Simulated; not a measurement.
# Na2La2As2, PBE: a self-consistent calculation at fixed positions

Program: an electronic-structure code (development build), plane waves with its own PAW datasets. The cell is a known structure type with other elements put in, at an estimated volume. It was generated, and needn't be a real material.

## Input

Lengths are in Å, energies in eV and positions fractional. Keys for the starting density, mixing and convergence are left out.

```yaml
crystal:
  lattice:
    - [4.358393, 0.0, 0.0]
    - [-2.179197, 3.774483, 0.0]
    - [0.0, 0.0, 10.209137]
  atoms:
    - { symbol: Na, position: [0.0, 0.0, 0.0] }
    - { symbol: Na, position: [0.0, 0.0, 0.5] }
    - { symbol: La, position: [0.3333, 0.6667, 0.75] }
    - { symbol: La, position: [0.6666, 0.3333, 0.25] }
    - { symbol: As, position: [0.3333, 0.6667, 0.25] }
    - { symbol: As, position: [0.6666, 0.3333, 0.75] }
kpoints:
  mp_grid: { grid: [5, 5, 2], shift: [0.0, 0.0, 0.0] }
magnetization:
  spin_polarized: false
scf:
  occupations: { method: fermi_dirac, width: 0.1284 }
  lower_state_search: "off"
hamiltonian:
  pseudopotentials: { kind: paw }
  xc: pbe
basis:
  ecutwfc: 420
```

## Result

- Free energy: -25184.2604 eV per cell, -4197.3767 eV per atom (its zero depends on the PAW datasets)
- Energy extrapolated to zero smearing: -25184.1753 eV per cell
- Valence electrons: 70
- k-points at the start of the run: 18
- Spin: not polarised

Electrons near each atom are the smooth valence density's integral over a sphere (radii in Å: Na 1.40, La 1.40, As 1.40). The spheres may overlap, only waves up to 11 Å⁻¹ are summed, and the values aren't ionic charges.

| Atom | Electrons |
|---|---|
| Na 1 | 8.27 |
| Na 2 | 8.27 |
| La 3 | 8.64 |
| La 4 | 8.64 |
| As 5 | 14.61 |
| As 6 | 14.61 |

Long-wave Fourier components of the smooth valence density, as its integral over the cell times exp(-iG·r), in electrons:

| h k l | d, Å | Re | Im |
|---|---|---|---|
| 0 0 2 | 5.105 | -25.4 | 0.00 |
| 0 1 0 | 3.775 | -2.72 | 0.00 |
| 1 0 0 | 3.775 | -2.73 | -0.01 |
| 1 -1 0 | 3.775 | -2.73 | -0.01 |
| 0 1 1 | 3.540 | 10.6 | 0.00 |
| 0 1 -1 | 3.540 | -10.6 | 0.00 |
| 1 -1 1 | 3.540 | 10.5 | 0.00 |
| 1 -1 -1 | 3.540 | -10.5 | 0.00 |
| 1 0 1 | 3.540 | -10.5 | 0.00 |
| 1 0 -1 | 3.540 | 10.5 | 0.00 |
| 0 1 2 | 3.035 | 27.6 | 0.00 |
| 0 1 -2 | 3.035 | 27.6 | 0.00 |
| 1 0 2 | 3.035 | 27.6 | 0.00 |
| 1 0 -2 | 3.035 | 27.6 | 0.00 |

This state isn't known to be the ground state.
